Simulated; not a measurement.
# C2H4, PBE: a self-consistent calculation at fixed positions

Program: an electronic-structure code (development build), plane waves with its own PAW datasets. The cell is a known structure type with other elements put in, then strained and with its atoms displaced. It was generated, and needn't be a real material.

## Input

Lengths are in Å, energies in eV and positions fractional. Keys for the starting density, mixing and convergence are left out.

```yaml
crystal:
  lattice:
    - [-0.013332, 3.392415, 0.028117]
    - [3.418738, -0.013332, 0.002988]
    - [1.700214, 1.666115, -2.910338]
  atoms:
    - { symbol: C, position: [0.001799, 0.003718, 0.010525] }
    - { symbol: C, position: [0.738205, 0.24439, 0.507476] }
    - { symbol: H, position: [0.387109, 0.346134, 0.734516] }
    - { symbol: H, position: [0.670705, 0.125497, 0.240852] }
    - { symbol: H, position: [0.889149, 0.87741, 0.749942] }
    - { symbol: H, position: [0.0972, 0.633114, 0.222276] }
kpoints:
  mp_grid: { grid: [6, 6, 6], shift: [0.5, 0.0, 0.0] }
magnetization:
  spin_polarized: false
scf:
  occupations: { method: fermi_dirac }
  lower_state_search: "off"
hamiltonian:
  pseudopotentials: { kind: paw }
  xc: pbe
basis:
  ecutwfc: 420
```

## Result

- Free energy: -556.4194 eV per cell, -92.7366 eV per atom (its zero depends on the PAW datasets)
- Energy extrapolated to zero smearing: -556.3953 eV per cell
- Valence electrons: 12
- k-points at the start of the run: 108
- Spin: not polarised

Electrons near each atom are the smooth valence density's integral over a sphere (radii in Å: C 1.06, H 0.66). The spheres may overlap, only waves up to 11 Å⁻¹ are summed, and the values aren't ionic charges.

| Atom | Electrons |
|---|---|
| C 1 | 3.79 |
| C 2 | 3.74 |
| H 3 | 0.76 |
| H 4 | 0.77 |
| H 5 | 0.66 |
| H 6 | 0.74 |

Long-wave Fourier components of the smooth valence density, as the integral over the cell of the density times exp(-iG·r), in electrons:

| h k l | d, Å | Re | Im |
|---|---|---|---|
| 1 0 0 | 2.955 | 2.32 | 2.41 |
| 0 1 0 | 2.954 | 2.46 | -2.38 |
| 0 1 1 | 2.949 | 2.37 | 2.23 |
| 0 0 1 | 2.926 | 0.07 | -0.05 |
| 1 0 1 | 2.914 | 2.59 | -2.60 |
| 1 -1 0 | 2.417 | 0.01 | -0.18 |
| 1 1 1 | 2.398 | 0.00 | -0.29 |
| 1 -1 -1 | 1.873 | 1.73 | -1.21 |
| 1 1 0 | 1.867 | 2.01 | 1.44 |
| 1 -1 1 | 1.854 | 1.93 | 1.31 |
| 1 1 2 | 1.843 | 2.03 | -1.46 |
| 0 2 1 | 1.709 | 0.22 | -0.23 |
| 1 0 -1 | 1.703 | 0.83 | -0.61 |
| 2 0 1 | 1.696 | 0.29 | 0.08 |

This state isn't known to be the ground state.
